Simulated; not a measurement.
# BaMoP2O8, a composed functional: a self-consistent calculation at fixed positions

Program: an electronic-structure code (development build), plane waves with its own PAW datasets. The cell is a slab in vacuum. It was generated, and needn't be a real material.

## Input

Lengths are in Å, energies in eV and positions fractional. Keys for the starting density, mixing and convergence are left out.

```yaml
crystal:
  lattice:
    - [4.826628, 0.0, 0.0]
    - [1.893117, 4.259076, 0.0]
    - [0.0, 0.0, 14.907809]
  atoms:
    - { symbol: Ba, position: [0.075288, 0.047415, 0.416712] }
    - { symbol: Mo, position: [0.052601, 0.015681, 0.154907] }
    - { symbol: P, position: [0.646059, 0.670474, 0.266684] }
    - { symbol: P, position: [0.391559, 0.376556, 0.043282] }
    - { symbol: O, position: [0.306761, 0.830833, 0.252265] }
    - { symbol: O, position: [0.241704, 0.733035, 0.058839] }
    - { symbol: O, position: [0.735971, 0.241989, 0.050343] }
    - { symbol: O, position: [0.772585, 0.333062, 0.252674] }
    - { symbol: O, position: [0.790097, 0.776234, 0.187484] }
    - { symbol: O, position: [0.247762, 0.273326, 0.123514] }
    - { symbol: O, position: [0.731504, 0.719894, 0.365346] }
    - { symbol: O, position: [0.376002, 0.411255, 0.486134] }
kpoints:
  mp_grid: { grid: [4, 4, 1], shift: [0.5, 0.5, 0.0] }
magnetization:
  spin_polarized: false
scf:
  occupations: { method: fermi_dirac }
  lower_state_search: "off"
hamiltonian:
  pseudopotentials: { kind: paw }
  xc: { exchange: r2scan, correlation: pbesol }
basis:
  ecutwfc: 500
```

## Result

- Free energy: -17033.7853 eV per cell, -1419.4821 eV per atom (its zero depends on the PAW datasets)
- Energy extrapolated to zero smearing: -17033.6039 eV per cell
- Valence electrons: 82
- k-points at the start of the run: 8
- Spin: not polarised

Electrons near each atom are the smooth valence density's integral over a sphere (radii in Å: Ba 1.40, Mo 1.40, P 1.39, O 0.95). The spheres may overlap, only waves up to 11 Å⁻¹ are summed, and the values aren't ionic charges.

| Atom | Electrons |
|---|---|
| Ba 1 | 7.30 |
| Mo 2 | 13.23 |
| P 3 | 10.17 |
| P 4 | 8.25 |
| O 5 | 6.09 |
| O 6 | 5.99 |
| O 7 | 5.92 |
| O 8 | 6.07 |
| O 9 | 5.96 |
| O 10 | 5.99 |
| O 11 | 5.86 |
| O 12 | 5.38 |

Long-wave Fourier components of the smooth valence density, as its integral over the cell times exp(-iG·r), in electrons:

| h k l | d, Å | Re | Im |
|---|---|---|---|
| 0 0 1 | 14.908 | 11.1 | -52.3 |
| 0 0 2 | 7.454 | -2.36 | -15.6 |
| 0 0 3 | 4.969 | -10.6 | -12.9 |
| 1 0 0 | 4.411 | 6.30 | -3.68 |
| 0 1 0 | 4.259 | 5.97 | 0.14 |
| 1 0 1 | 4.229 | 6.40 | -10.3 |
| 1 0 -1 | 4.229 | 1.25 | 4.39 |
| 0 1 1 | 4.095 | 9.31 | -11.4 |
| 0 1 -1 | 4.095 | -1.13 | 4.00 |
| 1 1 0 | 3.975 | 15.4 | -6.45 |
| 1 1 1 | 3.841 | -3.30 | -5.01 |
| 1 1 -1 | 3.841 | 19.2 | 9.19 |
| 1 0 2 | 3.796 | -13.2 | -16.5 |
| 1 0 -2 | 3.796 | 3.54 | -5.18 |

This state isn't known to be the ground state.
